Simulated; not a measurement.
# La2O2Se2, r2SCAN: a self-consistent calculation at fixed positions

Program: an electronic-structure code (development build), plane waves with its own PAW datasets. The cell is a known structure type with other elements put in, then strained and with its atoms displaced. It was generated, and needn't be a real material.

## Input

Lengths are in Å, energies in eV and positions fractional. Keys for the starting density, mixing and convergence are left out.

```yaml
crystal:
  lattice:
    - [4.131059, -0.024845, -0.116272]
    - [-0.024845, 4.040508, -0.070687]
    - [-0.202425, -0.123064, 7.025048]
  atoms:
    - { symbol: La, position: [0.992165, 0.506459, 0.187228] }
    - { symbol: La, position: [0.473772, 0.030379, 0.830643] }
    - { symbol: O, position: [0.982437, 0.989478, 0.000302] }
    - { symbol: O, position: [0.523323, 0.473244, 0.996415] }
    - { symbol: Se, position: [0.007863, 0.500239, 0.622939] }
    - { symbol: Se, position: [0.487569, 0.012489, 0.364689] }
kpoints:
  mp_grid: { grid: [4, 5, 3], shift: [0.0, 0.0, 0.5] }
magnetization:
  spin_polarized: false
scf:
  occupations: { method: methfessel_paxton, width: 0.1333 }
  lower_state_search: "off"
hamiltonian:
  pseudopotentials: { kind: paw }
  xc: r2scan
basis:
  ecutwfc: 500
```

## Result

- Free energy: -24632.3549 eV per cell, -4105.3925 eV per atom (its zero depends on the PAW datasets)
- Energy extrapolated to zero smearing: -24632.3530 eV per cell
- Valence electrons: 66
- k-points at the start of the run: 31
- Spin: not polarised

Electrons near each atom are the smooth valence density's integral over a sphere (radii in Å: La 1.40, O 0.95, Se 1.40). The spheres may overlap, only waves up to 11 Å⁻¹ are summed, and the values aren't ionic charges.

| Atom | Electrons |
|---|---|
| La 1 | 8.28 |
| La 2 | 8.38 |
| O 3 | 5.71 |
| O 4 | 5.77 |
| Se 5 | 14.92 |
| Se 6 | 14.94 |

Long-wave Fourier components of the smooth valence density, as its integral over the cell times exp(-iG·r), in electrons:

| h k l | d, Å | Re | Im |
|---|---|---|---|
| 0 0 1 | 7.013 | -1.11 | -1.10 |
| 1 0 0 | 4.126 | 0.14 | -1.01 |
| 0 1 0 | 4.038 | -0.08 | -2.42 |
| 1 0 -1 | 3.648 | -1.90 | -5.91 |
| 0 1 -1 | 3.555 | 0.92 | 7.97 |
| 0 0 2 | 3.507 | 2.45 | 0.88 |
| 1 0 1 | 3.470 | -0.49 | 10.1 |
| 0 1 1 | 3.447 | 1.57 | -8.70 |
| 1 -1 0 | 2.906 | -19.8 | -4.01 |
| 1 1 0 | 2.866 | -19.8 | 1.48 |
| 1 0 -2 | 2.751 | 0.16 | 27.3 |
| 1 1 -1 | 2.716 | 19.9 | -0.29 |
| 1 -1 -1 | 2.699 | 20.1 | -1.97 |
| 0 1 -2 | 2.696 | -2.38 | -25.0 |

This state isn't known to be the ground state.
